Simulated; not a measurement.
# F10Li4Cr2, a composed functional: a self-consistent calculation at fixed positions

Program: an electronic-structure code (development build), plane waves with its own PAW datasets. The cell is a slab in vacuum. It was generated, and needn't be a real material.

## Input

Lengths are in Å, energies in eV and positions fractional. Keys for the starting density, mixing and convergence are left out.

```yaml
crystal:
  lattice:
    - [7.721343, 0.0, 0.0]
    - [3.812047, -8.246629, 0.0]
    - [0.0, 0.0, 19.44537813]
  atoms:
    - { symbol: F, position: [0.774851, 0.490169, 0.50183689] }
    - { symbol: F, position: [0.740132, 0.024281, 0.51402179] }
    - { symbol: F, position: [0.998587, 0.164007, 0.54177348] }
    - { symbol: F, position: [0.420874, 0.950919, 0.49971247] }
    - { symbol: F, position: [0.511365, 0.358019, 0.47527088] }
    - { symbol: F, position: [0.088552, 0.572329, 0.51478406] }
    - { symbol: Li, position: [0.174949, 0.081974, 0.46019325] }
    - { symbol: Li, position: [0.554044, 0.709727, 0.4861983] }
    - { symbol: Li, position: [0.343202, 0.440306, 0.5577449] }
    - { symbol: Li, position: [0.968319, 0.80539, 0.5308568] }
    - { symbol: Cr, position: [0.76255, 0.26136, 0.50889392] }
    - { symbol: Cr, position: [0.977312, 0.527432, 0.43712187] }
    - { symbol: F, position: [0.094173, 0.861808, 0.44736419] }
    - { symbol: F, position: [0.809594, 0.735953, 0.43795392] }
    - { symbol: F, position: [0.415815, 0.659598, 0.56287813] }
    - { symbol: F, position: [0.14498, 0.310851, 0.43823373] }
kpoints:
  mp_grid: { grid: [3, 3, 1], shift: [0.5, 0.5, 0.0] }
magnetization:
  spin_polarized: false
scf:
  occupations: { method: fermi_dirac }
  lower_state_search: "off"
hamiltonian:
  pseudopotentials: { kind: paw }
  xc:
    exchange: { pbe: { weight: 1.0, kappa: 0.778, mu: 0.2199 } }
    correlation: lda
efield:
  axis: 3
  dipole_correction: true
  amplitude: -0.174
basis:
  ecutwfc: 420
```

## Result

- Free energy: -15817.1040 eV per cell, -988.5690 eV per atom (its zero depends on the PAW datasets)
- Energy extrapolated to zero smearing: -15816.7114 eV per cell
- Valence electrons: 110
- k-points at the start of the run: 5
- Spin: not polarised

Electrons near each atom are the smooth valence density's integral over a sphere (radii in Å: F 0.96, Li 1.40, Cr 1.40). The spheres may overlap, only waves up to 11 Å⁻¹ are summed, and the values aren't ionic charges.

| Atom | Electrons |
|---|---|
| F 1 | 6.67 |
| F 2 | 6.59 |
| F 3 | 6.70 |
| F 4 | 6.63 |
| F 5 | 6.68 |
| F 6 | 6.73 |
| Li 7 | 2.95 |
| Li 8 | 2.90 |
| Li 9 | 2.66 |
| Li 10 | 2.83 |
| Cr 11 | 13.51 |
| Cr 12 | 13.89 |
| F 13 | 6.60 |
| F 14 | 6.69 |
| F 15 | 6.62 |
| F 16 | 6.70 |

Long-wave Fourier components of the smooth valence density, as its integral over the cell times exp(-iG·r), in electrons:

| h k l | d, Å | Re | Im |
|---|---|---|---|
| 0 0 1 | 19.445 | -105 | -6.63 |
| 0 0 2 | 9.723 | 92.2 | 11.8 |
| 0 1 0 | 8.247 | -15.8 | -3.57 |
| 0 1 1 | 7.592 | 15.9 | 7.46 |
| 0 1 -1 | 7.592 | 13.0 | 0.89 |
| 1 0 0 | 7.009 | 19.6 | 12.0 |
| 1 1 0 | 6.977 | 0.13 | -2.90 |
| 1 0 1 | 6.593 | -17.8 | -20.3 |
| 1 0 -1 | 6.593 | -18.3 | -4.17 |
| 1 1 1 | 6.567 | 0.53 | 13.5 |
| 1 1 -1 | 6.567 | -2.40 | -7.96 |
| 0 0 3 | 6.482 | -73.3 | -14.3 |
| 0 1 2 | 6.289 | -13.5 | -11.8 |
| 0 1 -2 | 6.289 | -8.11 | 0.16 |

This state isn't known to be the ground state.
